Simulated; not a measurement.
# Ge4Zr2, PBE: a self-consistent calculation at fixed positions

Program: an electronic-structure code (development build), plane waves with its own PAW datasets. The cell is strained, with displaced atoms. It was generated, and needn't be a real material.

## Input

Lengths are in Å, energies in eV and positions fractional. Keys for the starting density, mixing and convergence are left out.

```yaml
crystal:
  lattice:
    - [3.850196, 0.010375, 0.001794]
    - [1.904597, -7.69079, -0.021509]
    - [-0.001781, -0.011254, -3.938011]
  atoms:
    - { symbol: Ge, position: [0.74792, 0.492146, 0.749421] }
    - { symbol: Ge, position: [0.233965, 0.522005, 0.217764] }
    - { symbol: Zr, position: [0.156644, 0.79096, 0.731435] }
    - { symbol: Zr, position: [0.929278, 0.214096, 0.255728] }
    - { symbol: Ge, position: [0.426293, 0.129827, 0.762623] }
    - { symbol: Ge, position: [0.595922, 0.806201, 0.239591] }
kpoints:
  mp_grid: { grid: [5, 3, 5], shift: [0.5, 0.0, 0.5] }
magnetization:
  spin_polarized: false
scf:
  occupations: { method: fermi_dirac }
  lower_state_search: "off"
hamiltonian:
  pseudopotentials: { kind: paw }
  xc: pbe
basis:
  ecutwfc: 420
```

## Result

- Free energy: -25550.0637 eV per cell, -4258.3440 eV per atom (its zero depends on the PAW datasets)
- Energy extrapolated to zero smearing: -25550.0259 eV per cell
- Valence electrons: 80
- k-points at the start of the run: 38
- Spin: not polarised

Electrons near each atom are the smooth valence density's integral over a sphere (radii in Å: Ge 1.40, Zr 1.40). The spheres may overlap, only waves up to 11 Å⁻¹ are summed, and the values aren't ionic charges.

| Atom | Electrons |
|---|---|
| Ge 1 | 12.96 |
| Ge 2 | 13.02 |
| Zr 3 | 10.12 |
| Zr 4 | 9.97 |
| Ge 5 | 12.95 |
| Ge 6 | 13.06 |

Long-wave Fourier components of the smooth valence density, as its integral over the cell times exp(-iG·r), in electrons:

| h k l | d, Å | Re | Im |
|---|---|---|---|
| 0 1 0 | 7.696 | -7.43 | 3.81 |
| 0 0 1 | 3.938 | 2.60 | 0.21 |
| 0 2 0 | 3.848 | -1.05 | -5.30 |
| 1 0 0 | 3.740 | -6.94 | -1.73 |
| 1 1 0 | 3.730 | -6.35 | -5.86 |
| 0 1 1 | 3.514 | 4.40 | 3.24 |
| 0 1 -1 | 3.498 | -7.43 | -3.66 |
| 1 -1 0 | 3.087 | -8.52 | 1.24 |
| 1 2 0 | 3.072 | -8.35 | 1.03 |
| 0 2 1 | 2.760 | 8.91 | 5.98 |
| 0 2 -1 | 2.744 | -5.00 | -8.10 |
| 1 0 -1 | 2.715 | 0.86 | 2.05 |
| 1 1 1 | 2.709 | 2.18 | 2.56 |
| 1 0 1 | 2.709 | -3.73 | -4.88 |

This state isn't known to be the ground state.
